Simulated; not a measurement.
# Ni3V, r2SCAN: a self-consistent calculation at fixed positions

Program: an electronic-structure code (development build), plane waves with its own PAW datasets. The cell is strained, with displaced atoms. It was generated, and needn't be a real material.

## Input

Lengths are in Å, energies in eV and positions fractional. Keys for the starting density, mixing and convergence are left out.

```yaml
crystal:
  lattice:
    - [-0.01004, 3.590048, 0.051769]
    - [3.554695, -0.01004, 0.025433]
    - [1.746388, 1.737206, -3.540762]
  atoms:
    - { symbol: Ni, position: [0.422268, 0.49677, 0.993177] }
    - { symbol: V, position: [0.985777, 0.003475, 0.008444] }
    - { symbol: Ni, position: [0.826947, 0.230758, 0.555453] }
    - { symbol: Ni, position: [0.28859, 0.755759, 0.417424] }
kpoints:
  mp_grid: { grid: [6, 6, 5], shift: [0.5, 0.0, 0.0] }
magnetization:
  spin_polarized: false
scf:
  occupations: { method: fermi_dirac }
  lower_state_search: "off"
hamiltonian:
  pseudopotentials: { kind: paw }
  xc: r2scan
basis:
  ecutwfc: 500
```

## Result

- Free energy: -20452.3654 eV per cell, -5113.0914 eV per atom (its zero depends on the PAW datasets)
- Energy extrapolated to zero smearing: -20452.3129 eV per cell
- Valence electrons: 67
- k-points at the start of the run: 90
- Spin: not polarised

Electrons near each atom are the smooth valence density's integral over a sphere (radii in Å: Ni 1.38, V 1.40). The spheres may overlap, only waves up to 11 Å⁻¹ are summed, and the values aren't ionic charges.

| Atom | Electrons |
|---|---|
| Ni 1 | 18.19 |
| V 2 | 12.68 |
| Ni 3 | 18.25 |
| Ni 4 | 18.22 |

Long-wave Fourier components of the smooth valence density, as the integral over the cell of the density times exp(-iG·r), in electrons:

| h k l | d, Å | Re | Im |
|---|---|---|---|
| 0 0 1 | 3.578 | -2.57 | -2.14 |
| 1 0 0 | 3.246 | -0.57 | -7.11 |
| 0 1 0 | 3.202 | -3.14 | -0.38 |
| 1 0 1 | 3.171 | -17.7 | -2.75 |
| 0 1 1 | 3.165 | 4.33 | -0.30 |
| 1 -1 0 | 2.533 | -4.11 | 16.0 |
| 1 1 1 | 2.518 | -3.66 | 11.7 |
| 1 1 0 | 2.090 | 35.9 | -1.14 |
| 1 -1 -1 | 2.077 | 34.1 | -4.46 |
| 1 -1 1 | 2.057 | 31.5 | 0.14 |
| 1 1 2 | 2.030 | 27.2 | 3.76 |
| 1 0 -1 | 2.014 | 2.04 | -6.62 |
| 0 1 -1 | 1.994 | -15.0 | 0.86 |
| 0 1 2 | 1.968 | -19.1 | -4.91 |

This state isn't known to be the ground state. Spin polarisation was switched off, and a magnetic state may lie much lower.
